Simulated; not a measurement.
# SrPdSn3, r2SCAN0: a self-consistent calculation at fixed positions

Program: an electronic-structure code (development build), plane waves with its own PAW datasets. The cell matches entry 1523463 of the Crystallography Open Database, at 0.995 times its volume per atom.

## Input

Lengths are in Å, energies in eV and positions fractional. Keys for the starting density, mixing and convergence are left out.

```yaml
crystal:
  lattice:
    - [0.0, 4.78199, 0.0]
    - [4.78199, 0.0, 0.0]
    - [2.390995, 2.390995, -5.605611]
  atoms:
    - { symbol: Sr, position: [0.0, 0.0, 0.0], spin: 0.0 }
    - { symbol: Pd, position: [0.642, 0.642, 0.716], spin: 1.0 }
    - { symbol: Sn, position: [0.745, 0.245, 0.51], spin: 0.0 }
    - { symbol: Sn, position: [0.245, 0.745, 0.51], spin: 0.0 }
    - { symbol: Sn, position: [0.409, 0.409, 0.182], spin: 0.0 }
kpoints:
  mp_grid: { grid: [3, 3, 2], shift: [0, 0, 0] }
magnetization:
  spin_polarized: true
scf:
  occupations: { method: fermi_dirac }
hamiltonian:
  pseudopotentials: { kind: paw }
  xc: r2scan0
basis:
  ecutwfc: 500
```

## Result

The hybrid ran on the mesh above. Its free energy and density were then corrected to a 4×4×3 mesh, by adding the change that an r2SCAN run showed between the two meshes.

- Free energy: -28658.3979 eV per cell, -5731.6796 eV per atom (its zero depends on the PAW datasets)
- Valence electrons: 70
- k-points at the start of the run: 8
- Spin: collinear
- Total spin moment of the cell: about 0.2 μB

Electrons near each atom are the smooth valence density's integral over a sphere (radii in Å: Sr 1.40, Pd 1.40, Sn 1.40). The spheres may overlap, only waves up to 11 Å⁻¹ are summed, and the values aren't ionic charges. The spin moments are the program's own, from other spheres that don't overlap.

| Atom | Electrons | Spin moment, μB |
|---|---|---|
| Sr 1 | 7.96 | 0.00 |
| Pd 2 | 17.52 | 0.02 |
| Sn 3 | 12.28 | 0.01 |
| Sn 4 | 12.28 | 0.01 |
| Sn 5 | 12.32 | 0.03 |

Long-wave Fourier components of the smooth valence density, as its integral over the cell times exp(-iG·r), in electrons:

| h k l | d, Å | Re | Im |
|---|---|---|---|
| 0 0 1 | 5.606 | -14.3 | 6.29 |
| 0 1 0 | 4.399 | -11.6 | 5.68 |
| 0 1 1 | 4.399 | -11.6 | -5.68 |
| 1 0 0 | 4.399 | -11.6 | 5.68 |
| 1 0 1 | 4.399 | -11.6 | -5.68 |
| 1 1 1 | 3.381 | 8.93 | 0.00 |
| 1 -1 0 | 3.381 | 8.92 | 0.00 |
| 0 1 2 | 2.945 | 15.9 | 2.78 |
| 0 1 -1 | 2.945 | 15.9 | -2.77 |
| 1 0 2 | 2.945 | 15.9 | 2.78 |
| 1 0 -1 | 2.945 | 15.9 | -2.77 |
| 1 1 0 | 2.895 | 20.9 | -2.94 |
| 1 1 2 | 2.895 | 20.9 | 2.92 |
| 1 -1 1 | 2.895 | 20.9 | 2.93 |

This state isn't known to be the ground state.
